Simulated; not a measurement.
# Se2Co2, PBE with spin-orbit coupling: a self-consistent calculation at fixed positions

Program: an electronic-structure code (development build), plane waves with its own PAW datasets. The cell is a known structure type with other elements put in, at an estimated volume, with no exact symmetry. It was generated, and needn't be a real material.

## Input

Lengths are in Å, energies in eV and positions fractional. Keys for the starting density, mixing and convergence are left out.

```yaml
crystal:
  lattice:
    - [-0.019175, 2.848131, 2.825518]
    - [2.828122, 0.00577, 2.800573]
    - [5.659032, 5.649158, 0.008754]
  atoms:
    - { symbol: Se, position: [0.260727, 0.268959, 0.1272675] }
    - { symbol: Co, position: [0.974207, 0.043956, 0.005781], spin: 1.82, spin_axis: [0.0, 0.0, 1.0] }
    - { symbol: Se, position: [0.260727, 0.268959, 0.6272675] }
    - { symbol: Co, position: [0.974207, 0.043956, 0.505781], spin: 1.82, spin_axis: [0.28366, 0.0, 0.95892] }
kpoints:
  mp_grid: { grid: [6, 6, 3], shift: [0.5, 0.5, 0.5] }
magnetization:
  noncollinear: true
  spin_orbit: true
scf:
  occupations: { method: fermi_dirac }
hamiltonian:
  pseudopotentials: { kind: paw_fr }
  xc: pbe
basis:
  ecutwfc: 420
```

## Result

The moments were held by a constraint that the input above leaves out: spin_locking {"lock_directions": true}.

- Free energy: -21191.0535 eV per cell, -5297.7634 eV per atom (its zero depends on the PAW datasets)
- Energy extrapolated to zero smearing: -21190.9829 eV per cell
- Valence electrons: 66
- k-points at the start of the run: 108
- Spin: spinor wavefunctions
- Total spin moment of the cell: about (0.6, 0.0, 4.2) μB

Electrons near each atom are the smooth valence density's integral over a sphere (radii in Å: Se 1.40, Co 1.39). The spheres may overlap, only waves up to 11 Å⁻¹ are summed, and the values aren't ionic charges. The spin moments are the program's own, under a smooth weight round each atom that overlaps its neighbours', so an atom can show some of a neighbour's spin and they needn't add up to the total.

| Atom | Electrons | Spin moment (x, y, z), μB |
|---|---|---|
| Se 1 | 15.06 | 0.01, 0.00, 0.11 |
| Co 2 | 16.31 | -0.01, 0.00, 1.81 |
| Se 3 | 15.06 | 0.02, 0.00, 0.11 |
| Co 4 | 16.31 | 0.52, 0.00, 1.74 |

Long-wave Fourier components of the smooth valence density, as the integral over the cell of the density times exp(-iG·r), in electrons:

| h k l | d, Å | Re | Im |
|---|---|---|---|
| 1 0 0 | 3.291 | 24.2 | -18.7 |
| 1 1 2 | 3.261 | 30.4 | 17.5 |
| 0 0 2 | 3.255 | 25.3 | -24.7 |
| 0 1 0 | 3.252 | 22.3 | -29.8 |
| 0 1 2 | 2.838 | 2.19 | -5.25 |
| 1 0 2 | 2.833 | 3.43 | 4.18 |
| 1 1 0 | 2.811 | 3.65 | 1.10 |
| 1 -1 0 | 2.011 | 33.0 | 8.99 |
| 2 1 2 | 2.006 | 34.1 | -4.80 |
| 1 0 -2 | 2.004 | 34.2 | 3.87 |
| 1 1 4 | 1.999 | 33.6 | -8.66 |
| 1 2 2 | 1.990 | 31.7 | -13.6 |
| 0 1 -2 | 1.985 | 34.0 | -5.26 |
| 1 -1 -2 | 1.718 | 13.5 | 21.2 |
